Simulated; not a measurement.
# H4K2N2, revPBE: a self-consistent calculation at fixed positions

Program: an electronic-structure code (development build), plane waves with its own PAW datasets. The cell is strained, with displaced atoms. It was generated, and needn't be a real material.

## Input

Lengths are in Å, energies in eV and positions fractional. Keys for the starting density, mixing and convergence are left out.

```yaml
crystal:
  lattice:
    - [4.762388, 0.091014, 0.063185]
    - [0.077479, 3.964339, -0.053109]
    - [-0.567758, -0.096703, 6.17573]
  atoms:
    - { symbol: H, position: [0.292322, 0.035791, 0.878092] }
    - { symbol: H, position: [0.706439, 0.538587, 0.122572] }
    - { symbol: H, position: [0.715441, 0.958814, 0.1162] }
    - { symbol: H, position: [0.285574, 0.460878, 0.876362] }
    - { symbol: K, position: [0.228899, 0.251192, 0.296501] }
    - { symbol: K, position: [0.77077, 0.74617, 0.703487] }
    - { symbol: "N", position: [0.289153, 0.247949, 0.777813] }
    - { symbol: "N", position: [0.707789, 0.750108, 0.227633] }
kpoints:
  mp_grid: { grid: [4, 5, 3], shift: [0.0, 0.5, 0.0] }
magnetization:
  spin_polarized: false
scf:
  occupations: { method: fermi_dirac }
  lower_state_search: "off"
hamiltonian:
  pseudopotentials: { kind: paw }
  xc: revpbe
basis:
  ecutwfc: 420
```

## Result

- Free energy: -3918.2666 eV per cell, -489.7833 eV per atom (its zero depends on the PAW datasets)
- Energy extrapolated to zero smearing: -3918.2666 eV per cell
- Valence electrons: 32
- k-points at the start of the run: 31
- Spin: not polarised

Electrons near each atom are the smooth valence density's integral over a sphere (radii in Å: H 0.66, K 1.40, N 1.02). The spheres may overlap, only waves up to 11 Å⁻¹ are summed, and the values aren't ionic charges.

| Atom | Electrons |
|---|---|
| H 1 | 0.91 |
| H 2 | 0.94 |
| H 3 | 0.86 |
| H 4 | 0.97 |
| K 5 | 7.83 |
| K 6 | 7.83 |
| N 7 | 5.13 |
| N 8 | 5.07 |

Long-wave Fourier components of the smooth valence density, as its integral over the cell times exp(-iG·r), in electrons:

| h k l | d, Å | Re | Im |
|---|---|---|---|
| 0 0 1 | 6.181 | -0.42 | 0.00 |
| 1 0 0 | 4.746 | -1.25 | -0.02 |
| 0 1 0 | 3.961 | -0.12 | 0.00 |
| 1 0 -1 | 3.914 | 0.54 | -0.18 |
| 1 0 1 | 3.631 | -2.95 | -0.05 |
| 0 1 -1 | 3.378 | 2.41 | -0.09 |
| 0 1 1 | 3.294 | -2.21 | -0.14 |
| 1 1 0 | 3.097 | -18.1 | -0.20 |
| 0 0 2 | 3.091 | -15.6 | 0.23 |
| 1 -1 0 | 2.988 | 17.5 | -0.04 |
| 1 1 -1 | 2.852 | 4.25 | 0.11 |
| 1 -1 -1 | 2.720 | -4.36 | 0.05 |
| 1 1 1 | 2.692 | -1.33 | -0.01 |
| 1 0 -2 | 2.687 | -8.31 | 0.02 |

This state isn't known to be the ground state.
